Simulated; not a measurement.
# PbVO3, a composed functional: a self-consistent calculation at fixed positions

Program: an electronic-structure code (development build), plane waves with its own PAW datasets. The cell is strained, with displaced atoms. It was generated, and needn't be a real material.

## Input

Lengths are in Å, energies in eV and positions fractional. Keys for the starting density, mixing and convergence are left out.

```yaml
crystal:
  lattice:
    - [3.813148, 0.006016, 0.029724]
    - [0.006016, 3.716425, -0.070198]
    - [0.03668, -0.086626, 4.830723]
  atoms:
    - { symbol: Pb, position: [0.999105, 0.02646, 0.982246] }
    - { symbol: V, position: [0.492103, 0.484685, 0.562204], spin: 2.0 }
    - { symbol: O, position: [0.501746, 0.507704, 0.217343] }
    - { symbol: O, position: [0.515044, 0.001347, 0.706203] }
    - { symbol: O, position: [0.999468, 0.505944, 0.704912] }
kpoints:
  mp_grid: { grid: [5, 5, 4], shift: [0, 0, 0] }
magnetization:
  spin_polarized: true
scf:
  occupations: { method: fermi_dirac }
hamiltonian:
  pseudopotentials: { kind: paw }
  xc:
    exchange: pbe
    correlation: pbe
    exx: { coeff: 0.187, omega: 0.201 }
basis:
  ecutwfc: 420
```

## Result

- Free energy: -16524.3171 eV per cell, -3304.8634 eV per atom (its zero depends on the PAW datasets)
- Energy extrapolated to zero smearing: -16524.3171 eV per cell
- Valence electrons: 45
- k-points at the start of the run: 51
- Spin: collinear
- Total spin moment of the cell: about 1.0 μB

Electrons near each atom are the smooth valence density's integral over a sphere (radii in Å: Pb 1.40, V 1.40, O 0.95). The spheres may overlap, only waves up to 11 Å⁻¹ are summed, and the values aren't ionic charges. The spin moments are the program's own, from other spheres that don't overlap.

| Atom | Electrons | Spin moment, μB |
|---|---|---|
| Pb 1 | 12.01 | 0.00 |
| V 2 | 13.27 | 0.73 |
| O 3 | 5.70 | -0.09 |
| O 4 | 5.76 | 0.01 |
| O 5 | 5.75 | 0.00 |

Long-wave Fourier components of the smooth valence density, as the integral over the cell of the density times exp(-iG·r), in electrons:

| h k l | d, Å | Re | Im |
|---|---|---|---|
| 0 0 1 | 4.828 | -1.12 | 10.2 |
| 1 0 0 | 3.813 | -5.20 | 0.13 |
| 0 1 0 | 3.715 | -5.30 | -1.99 |
| 1 0 1 | 3.015 | 13.9 | 2.39 |
| 0 1 -1 | 2.998 | 13.5 | -2.59 |
| 1 0 -1 | 2.970 | 14.2 | -1.78 |
| 0 1 1 | 2.893 | 14.1 | 1.55 |
| 1 1 0 | 2.666 | 9.69 | 0.37 |
| 1 -1 0 | 2.656 | 9.71 | 1.11 |
| 0 0 2 | 2.414 | 0.63 | -9.26 |
| 1 -1 1 | 2.364 | 2.05 | -6.46 |
| 1 1 -1 | 2.349 | 3.09 | 5.65 |
| 1 1 1 | 2.318 | 1.06 | -9.48 |
| 1 -1 -1 | 2.291 | 1.92 | 8.59 |

This state isn't known to be the ground state. A hybrid can settle in a wrong state on a partly filled d or f shell, so these values are doubtful.
